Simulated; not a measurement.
# Li2Se, a composed functional: a self-consistent calculation at fixed positions

Program: an electronic-structure code (development build), plane waves with its own PAW datasets. The cell is strained, with displaced atoms. It was generated, and needn't be a real material.

## Input

Lengths are in Å, energies in eV and positions fractional. Keys for the starting density, mixing and convergence are left out.

```yaml
crystal:
  lattice:
    - [-0.056221, 3.058314, 3.096356]
    - [2.954903, -0.013224, 3.05336]
    - [2.952184, 3.012598, -0.010505]
  atoms:
    - { symbol: Li, position: [0.231508, 0.244002, 0.276231] }
    - { symbol: Li, position: [0.751387, 0.745381, 0.757691] }
    - { symbol: Se, position: [0.000921, 0.998691, 0.995669] }
kpoints:
  mp_grid: { grid: [5, 5, 5], shift: [0.0, 0.0, 0.5] }
magnetization:
  spin_polarized: false
scf:
  occupations: { method: fermi_dirac }
  lower_state_search: "off"
hamiltonian:
  pseudopotentials: { kind: paw }
  xc: { exchange: { pbe: 0.86, rpw86: 0.14 }, correlation: pbe }
basis:
  ecutwfc: 420
```

## Result

- Free energy: -5887.3449 eV per cell, -1962.4483 eV per atom (its zero depends on the PAW datasets)
- Energy extrapolated to zero smearing: -5887.3449 eV per cell
- Valence electrons: 22
- k-points at the start of the run: 63
- Spin: not polarised

Electrons near each atom are the smooth valence density's integral over a sphere (radii in Å: Li 1.40, Se 1.40). The spheres may overlap, only waves up to 11 Å⁻¹ are summed, and the values aren't ionic charges.

| Atom | Electrons |
|---|---|
| Li 1 | 2.74 |
| Li 2 | 2.73 |
| Se 3 | 15.13 |

Long-wave Fourier components of the smooth valence density, as its integral over the cell times exp(-iG·r), in electrons:

| h k l | d, Å | Re | Im |
|---|---|---|---|
| 1 0 0 | 3.559 | 12.4 | -0.06 |
| 0 1 0 | 3.493 | 12.0 | 0.10 |
| 0 0 1 | 3.488 | 11.8 | 0.36 |
| 1 1 1 | 3.471 | 11.9 | 0.36 |
| 1 1 0 | 3.080 | 7.43 | -0.30 |
| 1 0 1 | 3.042 | 7.34 | 0.44 |
| 0 1 1 | 2.981 | 7.22 | 0.66 |
| 2 1 1 | 2.175 | 11.5 | 0.31 |
| 1 0 -1 | 2.161 | 11.4 | 0.22 |
| 0 1 -1 | 2.153 | 11.4 | 0.28 |
| 1 -1 0 | 2.150 | 11.4 | -0.05 |
| 1 2 1 | 2.123 | 11.3 | 0.35 |
| 1 1 2 | 2.108 | 11.2 | 0.07 |
| 2 1 0 | 1.867 | 6.80 | -0.08 |

This state isn't known to be the ground state.
